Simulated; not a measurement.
# Cd5Pd3, a composed functional: a self-consistent calculation at fixed positions

Program: an electronic-structure code (development build), plane waves with its own PAW datasets. The system is an isolated atom, molecule or cluster in a periodic box.

## Input

Lengths are in Å, energies in eV and positions fractional. Keys for the starting density, mixing and convergence are left out.

```yaml
crystal:
  lattice:
    - [15.541174, 0.0, 0.0]
    - [0.0, 15.541174, 0.0]
    - [0.0, 0.0, 15.541174]
  atoms:
    - { symbol: Cd, position: [0.5, 0.5, 0.5] }
    - { symbol: Pd, position: [0.35943285, 0.435059621, 0.587510981] }
    - { symbol: Cd, position: [0.424373229, 0.575626771, 0.675021962] }
    - { symbol: Pd, position: [0.35943285, 0.435059621, 0.412489019] }
    - { symbol: Cd, position: [0.629880758, 0.370119242, 0.5] }
    - { symbol: Pd, position: [0.564940379, 0.64056715, 0.412489019] }
    - { symbol: Cd, position: [0.5, 0.370119242, 0.675021962] }
    - { symbol: Cd, position: [0.424373229, 0.575626771, 0.324978038] }
kpoints:
  mp_grid: { grid: [1, 1, 1], shift: [0.0, 0.0, 0.0] }
magnetization:
  spin_polarized: false
scf:
  occupations: { method: fermi_dirac, width: 0.0897 }
  lower_state_search: "off"
hamiltonian:
  pseudopotentials: { kind: paw }
  xc: { exchange: r2scan, correlation: pbe }
basis:
  ecutwfc: 500
```

## Result

- Free energy: -62283.7650 eV per cell, -7785.4706 eV per atom (its zero depends on the PAW datasets)
- Energy extrapolated to zero smearing: -62283.6602 eV per cell
- Valence electrons: 154
- k-points at the start of the run: 1
- Spin: not polarised

Electrons near each atom are the smooth valence density's integral over a sphere (radii in Å: Cd 1.40, Pd 1.40). The spheres may overlap, only waves up to 11 Å⁻¹ are summed, and the values aren't ionic charges.

| Atom | Electrons |
|---|---|
| Cd 1 | 18.69 |
| Pd 2 | 17.16 |
| Cd 3 | 18.61 |
| Pd 4 | 17.12 |
| Cd 5 | 18.59 |
| Pd 6 | 17.07 |
| Cd 7 | 18.62 |
| Cd 8 | 18.61 |

Long-wave Fourier components of the smooth valence density, as its integral over the cell times exp(-iG·r), in electrons:

| h k l | d, Å | Re | Im |
|---|---|---|---|
| 0 0 1 | 15.541 | -111 | 8.29 |
| 0 1 0 | 15.541 | -125 | -11.0 |
| 1 0 0 | 15.541 | -126 | -24.1 |
| 0 1 1 | 10.989 | 110 | 6.69 |
| 0 1 -1 | 10.989 | 71.3 | 18.7 |
| 1 0 1 | 10.989 | 93.0 | 2.27 |
| 1 0 -1 | 10.989 | 85.7 | 20.0 |
| 1 1 0 | 10.989 | 105 | 30.8 |
| 1 -1 0 | 10.989 | 100 | 22.0 |
| 1 1 1 | 8.973 | -94.1 | -11.2 |
| 1 1 -1 | 8.973 | -52.2 | -29.5 |
| 1 -1 1 | 8.973 | -56.3 | -5.26 |
| 1 -1 -1 | 8.973 | -89.1 | -12.5 |
| 0 0 2 | 7.771 | 27.4 | -0.08 |

This state isn't known to be the ground state.
